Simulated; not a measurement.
# Cl2, PBEsol: a self-consistent calculation at fixed positions

Program: an electronic-structure code (development build), plane waves with its own PAW datasets. The system is an isolated atom, molecule or cluster in a periodic box.

## Input

Lengths are in Å, energies in eV and positions fractional. Keys for the starting density, mixing and convergence are left out.

```yaml
crystal:
  lattice:
    - [12.326331, 0.0, 0.0]
    - [0.0, 11.078171, 0.0]
    - [0.0, 0.0, 12.420981]
  atoms:
    - { symbol: Cl, position: [0.545685, 0.720824, 0.568432] }
    - { symbol: Cl, position: [0.384982, 0.627381, 0.504039] }
kpoints:
  mp_grid: { grid: [1, 1, 1], shift: [0.0, 0.0, 0.0] }
magnetization:
  spin_polarized: false
scf:
  occupations: { method: fermi_dirac }
  lower_state_search: "off"
hamiltonian:
  pseudopotentials: { kind: paw }
  xc: pbesol
basis:
  ecutwfc: 420
```

## Result

- Free energy: -2120.5792 eV per cell, -1060.2896 eV per atom (its zero depends on the PAW datasets)
- Energy extrapolated to zero smearing: -2120.5750 eV per cell
- Valence electrons: 14
- k-points at the start of the run: 1
- Spin: not polarised

Electrons near each atom are the smooth valence density's integral over a sphere (radii in Å: Cl 1.28). The spheres may overlap, only waves up to 11 Å⁻¹ are summed, and the values aren't ionic charges.

| Atom | Electrons |
|---|---|
| Cl 1 | 5.90 |
| Cl 2 | 5.90 |

Long-wave Fourier components of the smooth valence density, as its integral over the cell times exp(-iG·r), in electrons:

| h k l | d, Å | Re | Im |
|---|---|---|---|
| 0 0 1 | 12.421 | -12.8 | 2.96 |
| 1 0 0 | 12.326 | -11.5 | -2.54 |
| 0 1 0 | 11.078 | -5.82 | 11.3 |
| 1 0 1 | 8.749 | 9.82 | -0.10 |
| 1 0 -1 | 8.749 | 11.0 | 5.26 |
| 0 1 1 | 8.268 | 2.76 | -10.8 |
| 0 1 -1 | 8.268 | 8.15 | -9.58 |
| 1 1 0 | 8.239 | 5.73 | -6.87 |
| 1 -1 0 | 8.239 | 3.16 | 11.9 |
| 1 1 1 | 6.866 | -3.01 | 5.96 |
| 1 1 -1 | 6.866 | -8.02 | 6.08 |
| 1 -1 1 | 6.866 | -5.18 | -9.80 |
| 1 -1 -1 | 6.866 | -0.38 | -12.1 |
| 0 0 2 | 6.210 | 9.67 | -4.74 |

This state isn't known to be the ground state.
